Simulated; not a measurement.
# PrO3Co, a composed functional: a self-consistent calculation at fixed positions

Program: an electronic-structure code (development build), plane waves with its own PAW datasets. The cell matches entry 4124853 of the Crystallography Open Database, at 1.010 times its volume per atom.

## Input

Lengths are in Å, energies in eV and positions fractional. Keys for the starting density, mixing and convergence are left out.

```yaml
crystal:
  lattice:
    - [3.793092, 0.0, 0.0]
    - [0.0, 3.793092, 0.0]
    - [0.0, 0.0, 3.793092]
  atoms:
    - { symbol: Pr, position: [0.0, 0.0, 0.0], spin: 2.0 }
    - { symbol: O, position: [0.5, 0.5, 0.0] }
    - { symbol: O, position: [0.0, 0.5, 0.5] }
    - { symbol: O, position: [0.5, 0.0, 0.5] }
    - { symbol: Co, position: [0.5, 0.5, 0.5], spin: 3.0 }
kpoints:
  mp_grid: { grid: [5, 5, 5], shift: [0, 0, 0] }
magnetization:
  spin_polarized: true
scf:
  occupations: { method: fermi_dirac }
hamiltonian:
  pseudopotentials: { kind: paw }
  xc:
    exchange: pbe
    correlation: pbe
    exx: { coeff: 0.319, omega: 0.102 }
basis:
  ecutwfc: 420
```

## Result

- Free energy: -13768.6135 eV per cell, -2753.7227 eV per atom (its zero depends on the PAW datasets)
- Energy extrapolated to zero smearing: -13768.6135 eV per cell
- Valence electrons: 48
- k-points at the start of the run: 10
- Spin: collinear
- Total spin moment of the cell: about 2.0 μB

Electrons near each atom are the smooth valence density's integral over a sphere (radii in Å: Pr 1.40, O 0.95, Co 1.39). The spheres may overlap, only waves up to 11 Å⁻¹ are summed, and the values aren't ionic charges. The spin moments are the program's own, from other spheres that don't overlap.

| Atom | Electrons | Spin moment, μB |
|---|---|---|
| Pr 1 | 10.21 | 1.96 |
| O 2 | 5.78 | -0.01 |
| O 3 | 5.78 | -0.01 |
| O 4 | 5.78 | -0.01 |
| Co 5 | 17.96 | 0.00 |

Long-wave Fourier components of the smooth valence density, as the integral over the cell of the density times exp(-iG·r), in electrons:

| h k l | d, Å | Re | Im |
|---|---|---|---|
| 0 0 1 | 3.793 | -11.5 | 0.00 |
| 0 1 0 | 3.793 | -11.5 | 0.00 |
| 1 0 0 | 3.793 | -11.5 | 0.00 |
| 0 1 1 | 2.682 | 12.1 | 0.00 |
| 0 1 -1 | 2.682 | 12.1 | 0.00 |
| 1 0 1 | 2.682 | 12.1 | 0.00 |
| 1 0 -1 | 2.682 | 12.1 | 0.00 |
| 1 1 0 | 2.682 | 12.1 | 0.00 |
| 1 -1 0 | 2.682 | 12.1 | 0.00 |
| 1 1 1 | 2.190 | 3.16 | 0.00 |
| 1 1 -1 | 2.190 | 3.16 | 0.00 |
| 1 -1 1 | 2.190 | 3.22 | 0.00 |
| 1 -1 -1 | 2.190 | 3.16 | 0.00 |
| 0 0 2 | 1.897 | 19.5 | 0.00 |

A later search on this cell and these settings reached a state 1.3 meV per atom lower, so the state above isn't the ground state. A hybrid can settle in a wrong state on a partly filled d or f shell, so these values are doubtful.
